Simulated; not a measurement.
# Ca8O8, LDA +U: a self-consistent calculation at fixed positions

Program: an electronic-structure code (development build), plane waves with its own PAW datasets. The cell is a crystal's, with a point defect. It was generated, and needn't be a real material.

## Input

Lengths are in Å, energies in eV and positions fractional. Keys for the starting density, mixing and convergence are left out.

```yaml
crystal:
  lattice:
    - [0.0, 4.8107202, 4.8107202]
    - [4.8107202, 0.0, 4.8107202]
    - [4.8107202, 4.8107202, 0.0]
  atoms:
    - { symbol: Ca, position: [0.0, 0.0, 0.0] }
    - { symbol: Ca, position: [0.010213371, 0.010213371, 0.489786629] }
    - { symbol: Ca, position: [0.010213371, 0.489786629, 0.010213371] }
    - { symbol: Ca, position: [0.010213371, 0.489786629, 0.489786629] }
    - { symbol: Ca, position: [0.489786629, 0.010213371, 0.010213371] }
    - { symbol: Ca, position: [0.489786629, 0.010213371, 0.489786629] }
    - { symbol: Ca, position: [0.489786629, 0.489786629, 0.010213371] }
    - { symbol: Ca, position: [0.5, 0.5, 0.5] }
    - { symbol: O, position: [0.25, 0.25, 0.25] }
    - { symbol: O, position: [0.25, 0.25, 0.75] }
    - { symbol: O, position: [0.25, 0.75, 0.25] }
    - { symbol: O, position: [0.25, 0.75, 0.75] }
    - { symbol: O, position: [0.75, 0.25, 0.25] }
    - { symbol: O, position: [0.75, 0.25, 0.75] }
    - { symbol: O, position: [0.75, 0.75, 0.25] }
    - { symbol: O, position: [0.75, 0.75, 0.75], spin: 1.0 }
kpoints:
  mp_grid: { grid: [3, 3, 3], shift: [0.0, 0.0, 0.0] }
magnetization:
  spin_polarized: true
scf:
  occupations: { method: fermi_dirac }
hamiltonian:
  pseudopotentials: { kind: paw }
  xc: lda
  hubbard:
    projectors: all-electron-ortho-atomic
    sites: [{ species: O, l: p, u_eff: 5.06 }]
basis:
  ecutwfc: 420
total_charge: 1
```

## Result

- Free energy: -18649.1453 eV per cell, -1165.5716 eV per atom (its zero depends on the PAW datasets)
- Energy extrapolated to zero smearing: -18649.1434 eV per cell
- Valence electrons: 127
- k-points at the start of the run: 14 (the crystal's symmetry wasn't imposed)
- Spin: collinear
- Total spin moment of the cell: about 1.0 μB

Electrons near each atom are the smooth valence density's integral over a sphere (radii in Å: Ca 1.40, O 0.95). The spheres may overlap, only waves up to 11 Å⁻¹ are summed, and the values aren't ionic charges. The spin moments are the program's own, from other spheres that don't overlap.

| Atom | Electrons | Spin moment, μB |
|---|---|---|
| Ca 1 | 8.61 | 0.00 |
| Ca 2 | 8.61 | 0.00 |
| Ca 3 | 8.61 | 0.00 |
| Ca 4 | 8.61 | 0.00 |
| Ca 5 | 8.61 | 0.00 |
| Ca 6 | 8.61 | 0.00 |
| Ca 7 | 8.61 | 0.00 |
| Ca 8 | 8.61 | 0.00 |
| O 9 | 5.75 | 0.01 |
| O 10 | 5.68 | 0.02 |
| O 11 | 5.68 | 0.02 |
| O 12 | 5.68 | 0.02 |
| O 13 | 5.68 | 0.00 |
| O 14 | 5.68 | 0.00 |
| O 15 | 5.68 | 0.00 |
| O 16 | 5.42 | 0.86 |

Long-wave Fourier components of the smooth valence density, as its integral over the cell times exp(-iG·r), in electrons:

| h k l | d, Å | Re | Im |
|---|---|---|---|
| 0 0 1 | 5.555 | 0.00 | -3.36 |
| 0 1 0 | 5.555 | 0.00 | -3.36 |
| 1 0 0 | 5.555 | 0.00 | -3.27 |
| 1 1 1 | 5.555 | 0.00 | 3.36 |
| 0 1 1 | 4.811 | 0.29 | 0.00 |
| 1 0 1 | 4.811 | 0.29 | 0.00 |
| 1 1 0 | 4.811 | 0.29 | 0.00 |
| 0 1 -1 | 3.402 | -0.15 | 0.00 |
| 1 1 2 | 3.402 | -0.15 | 0.00 |
| 1 2 1 | 3.402 | -0.15 | 0.00 |
| 0 1 2 | 2.901 | 0.00 | -0.44 |
| 0 2 1 | 2.901 | 0.00 | -0.44 |
| 1 0 2 | 2.901 | 0.00 | -0.38 |
| 1 1 -1 | 2.901 | 0.00 | 0.44 |

This state isn't known to be the ground state.
